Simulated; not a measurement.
# Au2Sc2Ge4, a composed functional: a self-consistent calculation at fixed positions

Program: an electronic-structure code (development build), plane waves with its own PAW datasets. The cell is a known structure type with other elements put in, at an estimated volume. It was generated, and needn't be a real material.

## Input

Lengths are in Å, energies in eV and positions fractional. Keys for the starting density, mixing and convergence are left out.

```yaml
crystal:
  lattice:
    - [1.819003, 3.150604, 0.0]
    - [-1.819003, 3.150604, 0.0]
    - [0.0, 0.0, 13.868587]
  atoms:
    - { symbol: Au, position: [0.3333, 0.3334, 0.25] }
    - { symbol: Au, position: [0.6666, 0.6667, 0.75] }
    - { symbol: Sc, position: [0.0, 0.0, 0.0] }
    - { symbol: Sc, position: [0.0, 0.0, 0.5] }
    - { symbol: Ge, position: [0.3333, 0.3334, 0.0808] }
    - { symbol: Ge, position: [0.6666, 0.6667, 0.5808] }
    - { symbol: Ge, position: [0.3333, 0.3334, 0.4192] }
    - { symbol: Ge, position: [0.6667, 0.6667, 0.9192] }
kpoints:
  mp_grid: { grid: [3, 3, 1], shift: [0, 0, 0] }
magnetization:
  spin_polarized: false
scf:
  occupations: { method: fermi_dirac }
hamiltonian:
  pseudopotentials: { kind: paw }
  xc: { preset: r2scan0, exx: 0.224 }
basis:
  ecutwfc: 500
```

## Result

The hybrid ran on the mesh above. Its free energy and density were then corrected to a 6×6×2 mesh, by adding the change that an r2SCAN run showed between the two meshes.

- Free energy: -47801.3538 eV per cell, -5975.1692 eV per atom (its zero depends on the PAW datasets)
- Valence electrons: 116
- k-points at the start of the run: 5
- Spin: not polarised

Electrons near each atom are the smooth valence density's integral over a sphere (radii in Å: Au 1.40, Sc 1.40, Ge 1.40). The spheres may overlap, only waves up to 11 Å⁻¹ are summed, and the values aren't ionic charges.

| Atom | Electrons |
|---|---|
| Au 1 | 17.92 |
| Au 2 | 17.92 |
| Sc 3 | 10.46 |
| Sc 4 | 10.46 |
| Ge 5 | 13.42 |
| Ge 6 | 13.42 |
| Ge 7 | 13.42 |
| Ge 8 | 13.42 |

Long-wave Fourier components of the smooth valence density, as its integral over the cell times exp(-iG·r), in electrons:

| h k l | d, Å | Re | Im |
|---|---|---|---|
| 0 0 2 | 6.934 | 12.1 | 0.00 |
| 0 0 4 | 3.467 | 22.5 | 0.00 |
| 0 1 0 | 3.151 | -18.9 | 0.01 |
| 1 0 0 | 3.151 | -18.9 | -0.01 |
| 1 1 0 | 3.151 | -18.9 | 0.00 |
| 0 1 1 | 3.072 | -37.2 | 0.01 |
| 0 1 -1 | 3.072 | 37.2 | -0.01 |
| 1 0 1 | 3.072 | -37.2 | -0.01 |
| 1 0 -1 | 3.072 | 37.2 | 0.01 |
| 1 1 1 | 3.072 | 37.2 | 0.00 |
| 1 1 -1 | 3.072 | -37.2 | 0.01 |
| 0 1 2 | 2.868 | 13.5 | 0.00 |
| 0 1 -2 | 2.868 | 13.5 | 0.00 |
| 1 0 2 | 2.868 | 13.5 | 0.01 |

This state isn't known to be the ground state.
